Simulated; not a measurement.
# Ba2Zn2F8, a composed functional: a self-consistent calculation at fixed positions

Program: an electronic-structure code (development build), plane waves with its own PAW datasets. The cell matches entry 1000422 of the Crystallography Open Database, at 1.000 times its volume per atom.

## Input

Lengths are in Å, energies in eV and positions fractional. Keys for the starting density, mixing and convergence are left out.

```yaml
crystal:
  lattice:
    - [2.09185968, 7.24699424, 0.0]
    - [2.09185968, -7.24699424, 0.0]
    - [0.0, 0.0, -5.82449166]
  atoms:
    - { symbol: Ba, position: [0.85232, 0.14768, 0.53862] }
    - { symbol: Ba, position: [0.14768, 0.85232, 0.03862] }
    - { symbol: Zn, position: [0.41301, 0.58699, 0.0] }
    - { symbol: Zn, position: [0.58699, 0.41301, 0.5] }
    - { symbol: F, position: [0.302, 0.698, 0.8003] }
    - { symbol: F, position: [0.698, 0.302, 0.3003] }
    - { symbol: F, position: [0.3331, 0.6669, 0.2708] }
    - { symbol: F, position: [0.6669, 0.3331, 0.7708] }
    - { symbol: F, position: [0.4709, 0.5291, 0.6744] }
    - { symbol: F, position: [0.5291, 0.4709, 0.1744] }
    - { symbol: F, position: [0.9225, 0.0775, 0.9874] }
    - { symbol: F, position: [0.0775, 0.9225, 0.4874] }
kpoints:
  mp_grid: { grid: [5, 5, 3], shift: [0.0, 0.0, 0.0] }
magnetization:
  spin_polarized: false
scf:
  occupations: { method: fermi_dirac }
  lower_state_search: "off"
hamiltonian:
  pseudopotentials: { kind: paw }
  xc: { exchange: pbe, correlation: lyp }
basis:
  ecutwfc: 420
```

## Result

- Free energy: -25018.5500 eV per cell, -2084.8792 eV per atom (its zero depends on the PAW datasets)
- Energy extrapolated to zero smearing: -25018.5500 eV per cell
- Valence electrons: 100
- k-points at the start of the run: 18
- Spin: not polarised

Electrons near each atom are the smooth valence density's integral over a sphere (radii in Å: Ba 1.40, Zn 1.40, F 0.96). The spheres may overlap, only waves up to 11 Å⁻¹ are summed, and the values aren't ionic charges.

| Atom | Electrons |
|---|---|
| Ba 1 | 7.33 |
| Ba 2 | 7.33 |
| Zn 3 | 11.68 |
| Zn 4 | 11.68 |
| F 5 | 6.74 |
| F 6 | 6.74 |
| F 7 | 6.73 |
| F 8 | 6.73 |
| F 9 | 6.73 |
| F 10 | 6.73 |
| F 11 | 6.71 |
| F 12 | 6.71 |

Long-wave Fourier components of the smooth valence density, as its integral over the cell times exp(-iG·r), in electrons:

| h k l | d, Å | Re | Im |
|---|---|---|---|
| 1 -1 0 | 7.247 | 8.28 | 0.00 |
| 1 -1 1 | 4.540 | -4.06 | 15.9 |
| 1 -1 -1 | 4.540 | 4.06 | 15.9 |
| 0 1 0 | 4.020 | -21.3 | 0.00 |
| 1 0 0 | 4.020 | -21.3 | 0.00 |
| 2 -2 0 | 3.623 | -16.7 | 0.00 |
| 0 1 1 | 3.308 | -0.34 | 11.2 |
| 0 1 -1 | 3.308 | 0.34 | 11.2 |
| 1 0 1 | 3.308 | 0.34 | -11.2 |
| 1 0 -1 | 3.308 | -0.34 | -11.2 |
| 1 -2 0 | 3.163 | 6.47 | 0.00 |
| 2 -1 0 | 3.163 | 6.47 | 0.00 |
| 2 -2 1 | 3.077 | -5.94 | 22.5 |
| 2 -2 -1 | 3.077 | 5.94 | 22.5 |

This state isn't known to be the ground state.
